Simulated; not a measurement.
# K4H4O4, PBE: a self-consistent calculation at fixed positions

Program: an electronic-structure code (development build), plane waves with its own PAW datasets. The cell is strained, with displaced atoms. It was generated, and needn't be a real material.

## Input

Lengths are in Å, energies in eV and positions fractional. Keys for the starting density, mixing and convergence are left out.

```yaml
crystal:
  lattice:
    - [5.994251, 0.007609, 0.014118]
    - [0.005081, 4.012717, 0.018207]
    - [-2.710836, 0.029974, 7.261347]
  atoms:
    - { symbol: K, position: [0.763123, 0.257122, 0.056786] }
    - { symbol: K, position: [0.726269, 0.75594, 0.440897] }
    - { symbol: K, position: [0.238358, 0.744418, 0.940584] }
    - { symbol: K, position: [0.260087, 0.23756, 0.556312] }
    - { symbol: H, position: [0.305547, 0.142577, 0.234537] }
    - { symbol: H, position: [0.192006, 0.637294, 0.262138] }
    - { symbol: H, position: [0.689972, 0.85902, 0.765238] }
    - { symbol: H, position: [0.804676, 0.360021, 0.736383] }
    - { symbol: O, position: [0.443388, 0.266958, 0.209887] }
    - { symbol: O, position: [0.05658, 0.765854, 0.288426] }
    - { symbol: O, position: [0.558865, 0.735139, 0.790825] }
    - { symbol: O, position: [0.943929, 0.234286, 0.708165] }
kpoints:
  mp_grid: { grid: [3, 5, 3], shift: [0.0, 0.5, 0.0] }
magnetization:
  spin_polarized: false
scf:
  occupations: { method: fermi_dirac }
  lower_state_search: "off"
hamiltonian:
  pseudopotentials: { kind: paw }
  xc: pbe
basis:
  ecutwfc: 420
```

## Result

- Free energy: -8489.9826 eV per cell, -707.4985 eV per atom (its zero depends on the PAW datasets)
- Energy extrapolated to zero smearing: -8489.9826 eV per cell
- Valence electrons: 64
- k-points at the start of the run: 23
- Spin: not polarised

Electrons near each atom are the smooth valence density's integral over a sphere (radii in Å: K 1.40, H 0.66, O 0.95). The spheres may overlap, only waves up to 11 Å⁻¹ are summed, and the values aren't ionic charges.

| Atom | Electrons |
|---|---|
| K 1 | 7.88 |
| K 2 | 7.87 |
| K 3 | 7.88 |
| K 4 | 7.88 |
| H 5 | 0.91 |
| H 6 | 0.91 |
| H 7 | 0.98 |
| H 8 | 0.87 |
| O 9 | 5.72 |
| O 10 | 5.72 |
| O 11 | 5.75 |
| O 12 | 5.70 |

Long-wave Fourier components of the smooth valence density, as its integral over the cell times exp(-iG·r), in electrons:

| h k l | d, Å | Re | Im |
|---|---|---|---|
| 0 0 1 | 7.268 | 0.04 | -0.05 |
| 1 0 0 | 5.621 | -0.39 | -0.01 |
| 1 0 -1 | 5.458 | -2.56 | -0.07 |
| 0 1 0 | 4.013 | 0.19 | 0.02 |
| 1 0 1 | 3.846 | -3.75 | 0.27 |
| 1 0 -2 | 3.692 | -0.27 | 0.55 |
| 0 0 2 | 3.634 | -2.65 | 0.14 |
| 0 1 1 | 3.526 | -1.42 | 0.28 |
| 0 1 -1 | 3.499 | -1.32 | -0.04 |
| 1 1 0 | 3.274 | 1.11 | -0.77 |
| 1 -1 0 | 3.257 | 1.19 | 0.25 |
| 1 -1 -1 | 3.235 | -0.99 | -0.14 |
| 1 1 -1 | 3.231 | 0.84 | 0.59 |
| 2 0 -1 | 2.994 | -0.08 | 0.92 |

This state isn't known to be the ground state.
